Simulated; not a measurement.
# Pd2Pt, PBE: a self-consistent calculation at fixed positions

Program: an electronic-structure code (development build), plane waves with its own PAW datasets. The cell is a known structure type with other elements put in, then strained and with its atoms displaced. It was generated, and needn't be a real material.

## Input

Lengths are in Å, energies in eV and positions fractional. Keys for the starting density, mixing and convergence are left out.

```yaml
crystal:
  lattice:
    - [-0.044875, 3.757757, -0.075596]
    - [3.898825, -0.044875, -0.051513]
    - [1.986989, 1.944512, -4.522863]
  atoms:
    - { symbol: Pd, position: [0.742616, 0.27072, 0.511527] }
    - { symbol: Pd, position: [0.157133, 0.748401, 0.466386] }
    - { symbol: Pt, position: [0.077947, 0.082185, 0.942513] }
kpoints:
  mp_grid: { grid: [5, 5, 4], shift: [0.5, 0.0, 0.0] }
magnetization:
  spin_polarized: false
scf:
  occupations: { method: fermi_dirac }
  lower_state_search: "off"
hamiltonian:
  pseudopotentials: { kind: paw }
  xc: pbe
basis:
  ecutwfc: 420
```

## Result

- Free energy: -26465.8153 eV per cell, -8821.9384 eV per atom (its zero depends on the PAW datasets)
- Energy extrapolated to zero smearing: -26465.7201 eV per cell
- Valence electrons: 54
- k-points at the start of the run: 51
- Spin: not polarised

Electrons near each atom are the smooth valence density's integral over a sphere (radii in Å: Pd 1.40, Pt 1.40). The spheres may overlap, only waves up to 11 Å⁻¹ are summed, and the values aren't ionic charges.

| Atom | Electrons |
|---|---|
| Pd 1 | 17.32 |
| Pd 2 | 17.27 |
| Pt 3 | 16.68 |

Long-wave Fourier components of the smooth valence density, as its integral over the cell times exp(-iG·r), in electrons:

| h k l | d, Å | Re | Im |
|---|---|---|---|
| 0 0 1 | 4.455 | -15.5 | 3.03 |
| 0 1 1 | 3.607 | 17.9 | -1.88 |
| 0 1 0 | 3.535 | 8.85 | -5.96 |
| 1 0 1 | 3.511 | 2.56 | -5.46 |
| 1 0 0 | 3.411 | 17.0 | -3.58 |
| 1 -1 0 | 2.737 | -9.66 | -7.46 |
| 1 1 1 | 2.672 | -9.96 | -11.8 |
| 0 1 2 | 2.394 | 1.66 | 1.24 |
| 1 0 2 | 2.377 | 16.9 | 6.22 |
| 1 -1 1 | 2.343 | 23.1 | 10.5 |
| 1 1 2 | 2.341 | 21.5 | 3.39 |
| 0 1 -1 | 2.332 | 3.85 | -6.11 |
| 1 -1 -1 | 2.322 | 24.8 | 2.77 |
| 1 0 -1 | 2.285 | 2.94 | -6.54 |

This state isn't known to be the ground state.
